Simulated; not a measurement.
# K2Cu6P5, PBE: a self-consistent calculation at fixed positions

Program: an electronic-structure code (development build), plane waves with its own PAW datasets. The cell is a known structure type with other elements put in, then strained and with its atoms displaced. It was generated, and needn't be a real material.

## Input

Lengths are in Å, energies in eV and positions fractional. Keys for the starting density, mixing and convergence are left out.

```yaml
crystal:
  lattice:
    - [-0.021165, 4.181909, 0.007198]
    - [4.062577, -0.021165, -0.010138]
    - [2.051063, 2.058819, -12.569452]
  atoms:
    - { symbol: K, position: [0.363334, 0.349234, 0.297519] }
    - { symbol: K, position: [0.650952, 0.673239, 0.694677] }
    - { symbol: Cu, position: [0.062301, 0.547448, 0.885642] }
    - { symbol: Cu, position: [0.567708, 0.046624, 0.882834] }
    - { symbol: Cu, position: [0.949398, 0.447884, 0.109207] }
    - { symbol: Cu, position: [0.418733, 0.948629, 0.108341] }
    - { symbol: Cu, position: [0.732101, 0.242753, 0.499786] }
    - { symbol: Cu, position: [0.257122, 0.702296, 0.515555] }
    - { symbol: P, position: [0.506177, 0.501755, 0.998551] }
    - { symbol: P, position: [0.134599, 0.109305, 0.780788] }
    - { symbol: P, position: [0.882056, 0.892455, 0.202883] }
    - { symbol: P, position: [0.196745, 0.204965, 0.594242] }
    - { symbol: P, position: [0.769545, 0.789244, 0.397592] }
kpoints:
  mp_grid: { grid: [4, 5, 2], shift: [0.5, 0.0, 0.0] }
magnetization:
  spin_polarized: false
scf:
  occupations: { method: fermi_dirac }
  lower_state_search: "off"
hamiltonian:
  pseudopotentials: { kind: paw }
  xc: pbe
basis:
  ecutwfc: 420
```

## Result

- Free energy: -46606.7807 eV per cell, -3585.1370 eV per atom (its zero depends on the PAW datasets)
- Energy extrapolated to zero smearing: -46606.7002 eV per cell
- Valence electrons: 157
- k-points at the start of the run: 20
- Spin: not polarised

Electrons near each atom are the smooth valence density's integral over a sphere (radii in Å: K 1.40, Cu 1.40, P 1.39). The spheres may overlap, only waves up to 11 Å⁻¹ are summed, and the values aren't ionic charges.

| Atom | Electrons |
|---|---|
| K 1 | 8.00 |
| K 2 | 8.05 |
| Cu 3 | 18.51 |
| Cu 4 | 18.52 |
| Cu 5 | 18.64 |
| Cu 6 | 18.59 |
| Cu 7 | 18.69 |
| Cu 8 | 18.81 |
| P 9 | 4.65 |
| P 10 | 4.63 |
| P 11 | 4.64 |
| P 12 | 4.88 |
| P 13 | 4.53 |

Long-wave Fourier components of the smooth valence density, as its integral over the cell times exp(-iG·r), in electrons:

| h k l | d, Å | Re | Im |
|---|---|---|---|
| 0 0 1 | 12.568 | 13.4 | 2.87 |
| 0 0 2 | 6.284 | 33.7 | -4.00 |
| 0 0 3 | 4.189 | -54.7 | 2.79 |
| 1 0 0 | 4.127 | -6.49 | -2.05 |
| 1 0 1 | 4.123 | 0.54 | -2.41 |
| 0 1 1 | 4.013 | -2.07 | 1.33 |
| 0 1 0 | 4.007 | -7.56 | -0.20 |
| 1 0 -1 | 3.747 | 6.46 | -1.63 |
| 1 0 2 | 3.736 | -4.93 | -2.17 |
| 0 1 2 | 3.662 | 1.10 | -0.50 |
| 0 1 -1 | 3.648 | 8.42 | 0.14 |
| 1 0 -2 | 3.220 | 2.69 | 1.28 |
| 1 0 3 | 3.209 | 1.14 | -0.16 |
| 0 1 3 | 3.167 | -2.62 | -0.54 |

This state isn't known to be the ground state.
